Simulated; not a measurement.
# Pd2Pb4, PBE: a self-consistent calculation at fixed positions

Program: an electronic-structure code (development build), plane waves with its own PAW datasets. The cell is strained, with displaced atoms. It was generated, and needn't be a real material.

## Input

Lengths are in Å, energies in eV and positions fractional. Keys for the starting density, mixing and convergence are left out.

```yaml
crystal:
  lattice:
    - [-3.396941, 3.397612, 2.905169]
    - [3.374837, -3.315162, 2.782349]
    - [3.3321, 3.250321, -2.808314]
  atoms:
    - { symbol: Pd, position: [0.275257, 0.247571, 0.044057] }
    - { symbol: Pd, position: [0.670556, 0.694582, 0.952433] }
    - { symbol: Pb, position: [0.62968, 0.101645, 0.821806] }
    - { symbol: Pb, position: [0.129503, 0.331573, 0.51667] }
    - { symbol: Pb, position: [0.366861, 0.835465, 0.174556] }
    - { symbol: Pb, position: [0.783802, 0.616462, 0.422094] }
kpoints:
  mp_grid: { grid: [4, 4, 4], shift: [0.0, 0.0, 0.0] }
magnetization:
  spin_polarized: false
scf:
  occupations: { method: fermi_dirac }
  lower_state_search: "off"
hamiltonian:
  pseudopotentials: { kind: paw }
  xc: pbe
basis:
  ecutwfc: 420
```

## Result

- Free energy: -61570.0717 eV per cell, -10261.6786 eV per atom (its zero depends on the PAW datasets)
- Energy extrapolated to zero smearing: -61570.0342 eV per cell
- Valence electrons: 92
- k-points at the start of the run: 36
- Spin: not polarised

Electrons near each atom are the smooth valence density's integral over a sphere (radii in Å: Pd 1.40, Pb 1.40). The spheres may overlap, only waves up to 11 Å⁻¹ are summed, and the values aren't ionic charges.

| Atom | Electrons |
|---|---|
| Pd 1 | 17.56 |
| Pd 2 | 17.58 |
| Pb 3 | 12.17 |
| Pb 4 | 12.15 |
| Pb 5 | 12.20 |
| Pb 6 | 12.28 |

Long-wave Fourier components of the smooth valence density, as the integral over the cell of the density times exp(-iG·r), in electrons:

| h k l | d, Å | Re | Im |
|---|---|---|---|
| 1 -1 0 | 4.766 | 17.2 | 4.49 |
| 0 0 1 | 4.675 | 18.3 | -3.41 |
| 1 0 0 | 4.383 | -13.9 | 0.78 |
| 1 0 -1 | 4.352 | -8.15 | -1.33 |
| 0 1 0 | 4.321 | -3.92 | -0.27 |
| 0 1 -1 | 4.260 | 3.66 | -0.95 |
| 1 -1 -1 | 3.353 | 15.8 | 1.12 |
| 1 -1 1 | 3.322 | 5.35 | -1.93 |
| 1 1 -1 | 2.843 | 5.94 | -1.35 |
| 2 -1 -1 | 2.687 | -20.9 | -2.13 |
| 2 -1 0 | 2.686 | 11.1 | 1.69 |
| 1 0 1 | 2.646 | -26.6 | -3.53 |
| 1 -2 0 | 2.643 | -20.5 | 3.88 |
| 0 1 1 | 2.640 | 13.1 | 4.55 |

This state isn't known to be the ground state.
